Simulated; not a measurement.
# Ni2Ti2O6, r2SCAN: a self-consistent calculation at fixed positions

Program: an electronic-structure code (development build), plane waves with its own PAW datasets. The cell is a known structure type with other elements put in, at an estimated volume. It was generated, and needn't be a real material.

## Input

Lengths are in Å, energies in eV and positions fractional. Keys for the starting density, mixing and convergence are left out.

```yaml
crystal:
  lattice:
    - [2.52102128, 4.36653382, 0.0]
    - [-2.52102128, 4.36653382, 0.0]
    - [-2.52102128, 1.45550762, 4.65228774]
  atoms:
    - { symbol: Ni, position: [0.3554, 0.2892, 0.0662] }
    - { symbol: Ni, position: [0.6446, 0.7108, 0.9338] }
    - { symbol: Ti, position: [0.14638, 0.70724, 0.43914] }
    - { symbol: Ti, position: [0.85362, 0.29276, 0.56086] }
    - { symbol: O, position: [0.56221, 0.21617, 0.73506] }
    - { symbol: O, position: [0.22162, 0.82715, 0.73506] }
    - { symbol: O, position: [0.95123, 0.48656, 0.73506] }
    - { symbol: O, position: [0.43779, 0.78383, 0.26494] }
    - { symbol: O, position: [0.77838, 0.17285, 0.26494] }
    - { symbol: O, position: [0.04877, 0.51344, 0.26494] }
kpoints:
  mp_grid: { grid: [4, 5, 4], shift: [0.0, 0.5, 0.0] }
magnetization:
  spin_polarized: false
scf:
  occupations: { method: cold, width: 0.1001 }
  lower_state_search: "off"
hamiltonian:
  pseudopotentials: { kind: paw }
  xc: r2scan
basis:
  ecutwfc: 500
```

## Result

- Free energy: -20116.6430 eV per cell, -2011.6643 eV per atom (its zero depends on the PAW datasets)
- Energy extrapolated to zero smearing: -20116.6441 eV per cell
- Valence electrons: 96
- k-points at the start of the run: 42
- Spin: not polarised

Electrons near each atom are the smooth valence density's integral over a sphere (radii in Å: Ni 1.38, Ti 1.40, O 0.95). The spheres may overlap, only waves up to 11 Å⁻¹ are summed, and the values aren't ionic charges.

| Atom | Electrons |
|---|---|
| Ni 1 | 17.47 |
| Ni 2 | 17.47 |
| Ti 3 | 12.16 |
| Ti 4 | 12.16 |
| O 5 | 5.76 |
| O 6 | 5.76 |
| O 7 | 5.76 |
| O 8 | 5.76 |
| O 9 | 5.76 |
| O 10 | 5.76 |

Long-wave Fourier components of the smooth valence density, as its integral over the cell times exp(-iG·r), in electrons:

| h k l | d, Å | Re | Im |
|---|---|---|---|
| 0 0 1 | 4.652 | 8.39 | 0.00 |
| 0 1 1 | 4.167 | -5.88 | 0.00 |
| 1 1 0 | 4.167 | -5.88 | 0.00 |
| 1 0 0 | 4.167 | -5.88 | 0.00 |
| 1 1 1 | 3.702 | -14.7 | 0.00 |
| 0 1 0 | 3.702 | -14.7 | 0.00 |
| 1 0 -1 | 3.702 | -14.7 | 0.00 |
| 1 1 -1 | 2.726 | -31.7 | 0.00 |
| 0 1 2 | 2.726 | -31.7 | 0.00 |
| 1 0 1 | 2.726 | -31.7 | 0.00 |
| 1 2 1 | 2.521 | 25.7 | 0.00 |
| 2 1 0 | 2.521 | 25.7 | 0.00 |
| 1 -1 -1 | 2.521 | 25.7 | 0.00 |
| 0 1 -1 | 2.352 | 1.58 | 0.00 |

This state isn't known to be the ground state.
